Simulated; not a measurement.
# Na2C4Au2N4, a composed functional: a self-consistent calculation at fixed positions

Program: an electronic-structure code (development build), plane waves with its own PAW datasets. The cell is a known structure type with other elements put in, then strained and with its atoms displaced. It was generated, and needn't be a real material.

## Input

Lengths are in Å, energies in eV and positions fractional. Keys for the starting density, mixing and convergence are left out.

```yaml
crystal:
  lattice:
    - [0.026092, 3.60804, 0.014436]
    - [3.198474, -1.78091, 0.038718]
    - [0.364097, -0.06309, -17.371273]
  atoms:
    - { symbol: Na, position: [0.959137, 0.982549, 0.249496] }
    - { symbol: Na, position: [0.048883, 0.997403, 0.749127] }
    - { symbol: C, position: [0.784811, 0.369686, 0.893212] }
    - { symbol: C, position: [0.429842, 0.628008, 0.604803] }
    - { symbol: C, position: [0.206965, 0.62105, 0.108522] }
    - { symbol: C, position: [0.570545, 0.362147, 0.391113] }
    - { symbol: Au, position: [0.491177, 0.502629, 0.501448] }
    - { symbol: Au, position: [0.003612, 0.504179, 0.997204] }
    - { symbol: "N", position: [0.696174, 0.331214, 0.830098] }
    - { symbol: "N", position: [0.378384, 0.693681, 0.671689] }
    - { symbol: "N", position: [0.312797, 0.669331, 0.171919] }
    - { symbol: "N", position: [0.637525, 0.319782, 0.330585] }
kpoints:
  mp_grid: { grid: [6, 6, 1], shift: [0.0, 0.5, 0.0] }
magnetization:
  spin_polarized: false
scf:
  occupations: { method: fermi_dirac }
  lower_state_search: "off"
hamiltonian:
  pseudopotentials: { kind: paw }
  xc: { exchange: r2scan, correlation: pbesol }
basis:
  ecutwfc: 500
```

## Result

- Free energy: -31890.2477 eV per cell, -2657.5206 eV per atom (its zero depends on the PAW datasets)
- Energy extrapolated to zero smearing: -31890.2477 eV per cell
- Valence electrons: 92
- k-points at the start of the run: 18
- Spin: not polarised

Electrons near each atom are the smooth valence density's integral over a sphere (radii in Å: Na 1.40, C 1.06, Au 1.40, N 1.02). The spheres may overlap, only waves up to 11 Å⁻¹ are summed, and the values aren't ionic charges.

| Atom | Electrons |
|---|---|
| Na 1 | 8.27 |
| Na 2 | 8.27 |
| C 3 | 4.85 |
| C 4 | 4.53 |
| C 5 | 4.69 |
| C 6 | 4.86 |
| Au 7 | 18.12 |
| Au 8 | 18.08 |
| N 9 | 5.44 |
| N 10 | 5.22 |
| N 11 | 5.40 |
| N 12 | 5.50 |

Long-wave Fourier components of the smooth valence density, as the integral over the cell of the density times exp(-iG·r), in electrons:

| h k l | d, Å | Re | Im |
|---|---|---|---|
| 0 0 1 | 17.374 | -0.06 | 0.40 |
| 0 0 2 | 8.687 | 11.4 | 0.31 |
| 0 0 3 | 5.791 | -0.04 | 1.46 |
| 0 0 4 | 4.344 | 27.2 | 0.80 |
| 0 0 5 | 3.475 | -0.03 | 2.26 |
| 0 1 0 | 3.212 | -24.0 | 1.25 |
| 1 0 0 | 3.165 | 2.49 | -0.87 |
| 0 1 1 | 3.162 | -0.21 | 0.06 |
| 0 1 -1 | 3.154 | -0.74 | 0.04 |
| 1 -1 0 | 3.126 | 2.98 | -0.29 |
| 1 0 -1 | 3.116 | 28.5 | 0.45 |
| 1 0 1 | 3.112 | 30.3 | 0.33 |
| 1 -1 -1 | 3.082 | -29.9 | -0.44 |
| 1 -1 1 | 3.071 | -27.7 | -1.17 |

This state isn't known to be the ground state.
